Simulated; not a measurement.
# CdCl2Mo7P7, a composed functional: a self-consistent calculation at fixed positions

Program: an electronic-structure code (development build), plane waves with its own PAW datasets. The cell is a stack of two films. It was generated, and needn't be a real material.

## Input

Lengths are in Å, energies in eV and positions fractional. Keys for the starting density, mixing and convergence are left out.

```yaml
crystal:
  lattice:
    - [3.614707, 0.030939, -0.006172]
    - [-0.959443, 3.366905, 0.01526]
    - [-0.043213, 0.102041, 25.253607]
  atoms:
    - { symbol: Cd, position: [0.682367, 0.424466, 0.227371] }
    - { symbol: Cl, position: [0.065543, 0.096231, 0.166338] }
    - { symbol: Cl, position: [0.703616, 0.471154, 0.032499] }
    - { symbol: Mo, position: [0.353152, 0.693901, 0.34371] }
    - { symbol: Mo, position: [0.320203, 0.232277, 0.446963] }
    - { symbol: Mo, position: [0.292021, 0.729782, 0.542239] }
    - { symbol: Mo, position: [0.296622, 0.224834, 0.647103] }
    - { symbol: Mo, position: [0.315809, 0.737483, 0.749562] }
    - { symbol: Mo, position: [0.313632, 0.271105, 0.852215] }
    - { symbol: Mo, position: [0.310041, 0.727718, 0.951046] }
    - { symbol: P, position: [0.803316, 0.263511, 0.30993] }
    - { symbol: P, position: [0.791661, 0.748928, 0.411765] }
    - { symbol: P, position: [0.811799, 0.252047, 0.51659] }
    - { symbol: P, position: [0.81409, 0.73674, 0.611219] }
    - { symbol: P, position: [0.828047, 0.244698, 0.722433] }
    - { symbol: P, position: [0.823568, 0.751936, 0.818348] }
    - { symbol: P, position: [0.835001, 0.22871, 0.923021] }
kpoints:
  mp_grid: { grid: [5, 5, 1], shift: [0.0, 0.5, 0.5] }
magnetization:
  spin_polarized: false
scf:
  occupations: { method: fermi_dirac, width: 0.0771 }
  lower_state_search: "off"
hamiltonian:
  pseudopotentials: { kind: paw }
  xc: { exchange: r2scan, correlation: pbe }
basis:
  ecutwfc: 500
```

## Result

- Free energy: -50519.3928 eV per cell, -2971.7290 eV per atom (its zero depends on the PAW datasets)
- Energy extrapolated to zero smearing: -50519.2902 eV per cell
- Valence electrons: 167
- k-points at the start of the run: 13
- Spin: not polarised

Electrons near each atom are the smooth valence density's integral over a sphere (radii in Å: Cd 1.40, Cl 1.28, Mo 1.40, P 1.39). The spheres may overlap, only waves up to 11 Å⁻¹ are summed, and the values aren't ionic charges.

| Atom | Electrons |
|---|---|
| Cd 1 | 18.79 |
| Cl 2 | 6.22 |
| Cl 3 | 6.15 |
| Mo 4 | 12.82 |
| Mo 5 | 12.81 |
| Mo 6 | 12.99 |
| Mo 7 | 12.70 |
| Mo 8 | 12.92 |
| Mo 9 | 12.80 |
| Mo 10 | 12.60 |
| P 11 | 5.09 |
| P 12 | 5.11 |
| P 13 | 5.26 |
| P 14 | 5.05 |
| P 15 | 5.10 |
| P 16 | 5.08 |
| P 17 | 5.15 |

Long-wave Fourier components of the smooth valence density, as its integral over the cell times exp(-iG·r), in electrons:

| h k l | d, Å | Re | Im |
|---|---|---|---|
| 0 0 1 | 25.253 | -17.1 | 8.86 |
| 0 0 2 | 12.626 | -9.46 | 15.3 |
| 0 0 3 | 8.418 | -3.58 | 17.6 |
| 0 0 4 | 6.313 | 10.8 | 12.8 |
| 0 0 5 | 5.051 | 10.9 | 0.72 |
| 0 0 6 | 4.209 | 1.09 | -9.39 |
| 0 0 7 | 3.608 | -13.1 | -1.10 |
| 1 0 0 | 3.485 | -21.0 | -25.9 |
| 1 0 -1 | 3.453 | -22.9 | 11.9 |
| 1 0 1 | 3.452 | 31.0 | 13.8 |
| 0 1 0 | 3.375 | -18.3 | -3.84 |
| 1 0 -2 | 3.360 | -9.43 | -4.77 |
| 1 0 2 | 3.358 | 13.7 | -21.7 |
| 0 1 1 | 3.349 | -9.81 | 11.2 |

This state isn't known to be the ground state.
